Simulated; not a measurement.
# N6Er2Al6, PBE: a self-consistent calculation at fixed positions

Program: an electronic-structure code (development build), plane waves with its own PAW datasets. The cell is a known structure type with other elements put in, then strained and with its atoms displaced. It was generated, and needn't be a real material.

## Input

Lengths are in Å, energies in eV and positions fractional. Keys for the starting density, mixing and convergence are left out.

```yaml
crystal:
  lattice:
    - [3.505499, 0.003272, -0.005583]
    - [-1.749916, 3.040303, 0.005224]
    - [-0.027918, 0.014042, 17.434938]
  atoms:
    - { symbol: "N", position: [0.359714, 0.698995, 0.249027] }
    - { symbol: "N", position: [0.673046, 0.345351, 0.75758] }
    - { symbol: "N", position: [0.343174, 0.668627, 0.585739] }
    - { symbol: "N", position: [0.678042, 0.361609, 0.087898] }
    - { symbol: "N", position: [0.392654, 0.702568, 0.90893] }
    - { symbol: "N", position: [0.700609, 0.342861, 0.407515] }
    - { symbol: Er, position: [0.955442, 0.969854, 0.004717] }
    - { symbol: Er, position: [0.978968, 0.966974, 0.501598] }
    - { symbol: Al, position: [0.302619, 0.636592, 0.133649] }
    - { symbol: Al, position: [0.647072, 0.283016, 0.632279] }
    - { symbol: Al, position: [0.30544, 0.64192, 0.372269] }
    - { symbol: Al, position: [0.6573, 0.351006, 0.872103] }
    - { symbol: Al, position: [0.310921, 0.666285, 0.750461] }
    - { symbol: Al, position: [0.656359, 0.318306, 0.246259] }
kpoints:
  mp_grid: { grid: [6, 6, 1], shift: [0.5, 0.0, 0.0] }
magnetization:
  spin_polarized: false
scf:
  occupations: { method: fermi_dirac }
  lower_state_search: "off"
hamiltonian:
  pseudopotentials: { kind: paw }
  xc: pbe
basis:
  ecutwfc: 420
```

## Result

- Free energy: -29708.2893 eV per cell, -2122.0207 eV per atom (its zero depends on the PAW datasets)
- Energy extrapolated to zero smearing: -29707.7943 eV per cell
- Valence electrons: 92
- k-points at the start of the run: 18
- Spin: not polarised

Electrons near each atom are the smooth valence density's integral over a sphere (radii in Å: N 1.02, Er 1.40, Al 1.40). The spheres may overlap, only waves up to 11 Å⁻¹ are summed, and the values aren't ionic charges.

| Atom | Electrons |
|---|---|
| N 1 | 4.98 |
| N 2 | 4.97 |
| N 3 | 4.76 |
| N 4 | 4.78 |
| N 5 | 4.80 |
| N 6 | 4.79 |
| Er 7 | 20.25 |
| Er 8 | 20.22 |
| Al 9 | 2.45 |
| Al 10 | 2.26 |
| Al 11 | 2.43 |
| Al 12 | 2.56 |
| Al 13 | 2.46 |
| Al 14 | 2.52 |

Long-wave Fourier components of the smooth valence density, as its integral over the cell times exp(-iG·r), in electrons:

| h k l | d, Å | Re | Im |
|---|---|---|---|
| 0 0 1 | 17.435 | 0.30 | -0.53 |
| 0 0 2 | 8.717 | 34.7 | -1.09 |
| 0 0 3 | 5.812 | -1.04 | -1.04 |
| 0 0 4 | 4.359 | 30.4 | -3.61 |
| 0 0 5 | 3.487 | 0.93 | -1.27 |
| 0 1 0 | 3.042 | 17.5 | 6.94 |
| 1 0 0 | 3.040 | 16.4 | 7.61 |
| 1 -1 0 | 3.035 | 17.9 | 0.55 |
| 0 1 1 | 2.998 | 0.24 | -0.23 |
| 0 1 -1 | 2.996 | -0.08 | 0.20 |
| 1 0 -1 | 2.996 | -1.65 | 3.73 |
| 1 0 1 | 2.994 | -1.48 | 2.00 |
| 1 -1 -1 | 2.992 | 0.95 | 1.51 |
| 1 -1 1 | 2.988 | 0.88 | 2.14 |

This state isn't known to be the ground state.
